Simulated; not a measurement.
# O6NiSr2Mo, PBE: a self-consistent calculation at fixed positions

Program: an electronic-structure code (development build), plane waves with its own PAW datasets. The cell matches entry 1541624 of the Crystallography Open Database, at 1.037 times its volume per atom.

## Input

Lengths are in Å, energies in eV and positions fractional. Keys for the starting density, mixing and convergence are left out.

```yaml
crystal:
  lattice:
    - [0.0, 3.98649, 3.98649]
    - [3.98649, 0.0, 3.98649]
    - [3.98649, 3.98649, 0.0]
  atoms:
    - { symbol: O, position: [0.75, 0.25, 0.25] }
    - { symbol: O, position: [0.25, 0.75, 0.25] }
    - { symbol: O, position: [0.25, 0.75, 0.75] }
    - { symbol: O, position: [0.75, 0.25, 0.75] }
    - { symbol: O, position: [0.25, 0.25, 0.75] }
    - { symbol: O, position: [0.75, 0.75, 0.25] }
    - { symbol: Ni, position: [0.5, 0.5, 0.5] }
    - { symbol: Sr, position: [0.25, 0.25, 0.25] }
    - { symbol: Sr, position: [0.75, 0.75, 0.75] }
    - { symbol: Mo, position: [0.0, 0.0, 0.0] }
kpoints:
  mp_grid: { grid: [4, 4, 4], shift: [0.0, 0.0, 0.0] }
magnetization:
  spin_polarized: false
scf:
  occupations: { method: fermi_dirac }
  lower_state_search: "off"
hamiltonian:
  pseudopotentials: { kind: paw }
  xc: pbe
basis:
  ecutwfc: 420
```

## Result

- Free energy: -21295.1415 eV per cell, -2129.5141 eV per atom (its zero depends on the PAW datasets)
- Energy extrapolated to zero smearing: -21295.0586 eV per cell
- Valence electrons: 88
- k-points at the start of the run: 8
- Spin: not polarised

Electrons near each atom are the smooth valence density's integral over a sphere (radii in Å: O 0.95, Ni 1.38, Sr 1.40, Mo 1.40). The spheres may overlap, only waves up to 11 Å⁻¹ are summed, and the values aren't ionic charges.

| Atom | Electrons |
|---|---|
| O 1 | 5.67 |
| O 2 | 5.67 |
| O 3 | 5.67 |
| O 4 | 5.67 |
| O 5 | 5.67 |
| O 6 | 5.67 |
| Ni 7 | 18.05 |
| Sr 8 | 8.00 |
| Sr 9 | 8.00 |
| Mo 10 | 13.19 |

Long-wave Fourier components of the smooth valence density, as its integral over the cell times exp(-iG·r), in electrons:

| h k l | d, Å | Re | Im |
|---|---|---|---|
| 0 0 1 | 4.603 | -5.30 | 0.00 |
| 0 1 0 | 4.603 | -5.30 | 0.00 |
| 1 0 0 | 4.603 | -5.30 | 0.00 |
| 1 1 1 | 4.603 | -5.30 | 0.00 |
| 0 1 1 | 3.986 | 22.5 | 0.00 |
| 1 0 1 | 3.986 | 22.5 | 0.00 |
| 1 1 0 | 3.986 | 22.5 | 0.00 |
| 0 1 -1 | 2.819 | 20.0 | 0.00 |
| 1 0 -1 | 2.819 | 20.0 | 0.00 |
| 1 1 2 | 2.819 | 20.0 | 0.00 |
| 1 2 1 | 2.819 | 20.0 | 0.00 |
| 1 -1 0 | 2.819 | 20.0 | 0.00 |
| 2 1 1 | 2.819 | 20.0 | 0.00 |
| 0 1 2 | 2.404 | -6.21 | 0.00 |

This state isn't known to be the ground state.
